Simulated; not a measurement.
# Ru2Co, HSE06: a self-consistent calculation at fixed positions

Program: an electronic-structure code (development build), plane waves with its own PAW datasets. The cell is a known structure type with other elements put in, at an estimated volume. It was generated, and needn't be a real material.

## Input

Lengths are in Å, energies in eV and positions fractional. Keys for the starting density, mixing and convergence are left out.

```yaml
crystal:
  lattice:
    - [0.0, 2.991158, 0.0]
    - [2.991158, 0.0, 0.0]
    - [1.495579, 1.495579, -3.690297]
  atoms:
    - { symbol: Ru, position: [0.3333, 0.3333, 0.3334] }
    - { symbol: Ru, position: [0.6667, 0.6667, 0.6666] }
    - { symbol: Co, position: [0.0, 0.0, 0.0] }
kpoints:
  mp_grid: { grid: [4, 4, 3], shift: [0, 0, 0] }
magnetization:
  spin_polarized: false
scf:
  occupations: { method: cold, width: 0.0447 }
hamiltonian:
  pseudopotentials: { kind: paw }
  xc: hse06
basis:
  ecutwfc: 420
```

## Result

The hybrid ran on the mesh above. Its free energy and density were then corrected to a 6×6×5 mesh, by adding the change that a PBE run showed between the two meshes.

- Free energy: -16881.6431 eV per cell, -5627.2144 eV per atom (its zero depends on the PAW datasets)
- Valence electrons: 49
- k-points at the start of the run: 17
- Spin: not polarised

Electrons near each atom are the smooth valence density's integral over a sphere (radii in Å: Ru 1.40, Co 1.39). The spheres may overlap, only waves up to 11 Å⁻¹ are summed, and the values aren't ionic charges.

| Atom | Electrons |
|---|---|
| Ru 1 | 15.99 |
| Ru 2 | 15.99 |
| Co 3 | 17.83 |

Long-wave Fourier components of the smooth valence density, as its integral over the cell times exp(-iG·r), in electrons:

| h k l | d, Å | Re | Im |
|---|---|---|---|
| 0 0 1 | 3.690 | 2.58 | 0.00 |
| 0 1 0 | 2.772 | 3.23 | 0.00 |
| 0 1 1 | 2.772 | 3.24 | 0.00 |
| 1 0 0 | 2.772 | 3.23 | 0.00 |
| 1 0 1 | 2.772 | 3.24 | 0.00 |
| 1 1 1 | 2.115 | 22.6 | 0.00 |
| 1 -1 0 | 2.115 | 22.6 | 0.00 |
| 0 1 2 | 1.900 | 19.6 | 0.00 |
| 0 1 -1 | 1.900 | 19.6 | 0.00 |
| 1 0 2 | 1.900 | 19.6 | 0.00 |
| 1 0 -1 | 1.900 | 19.6 | 0.00 |
| 0 0 2 | 1.845 | 4.10 | 0.00 |
| 1 1 0 | 1.835 | 3.97 | 0.00 |
| 1 1 2 | 1.835 | 3.95 | 0.00 |

This state isn't known to be the ground state.
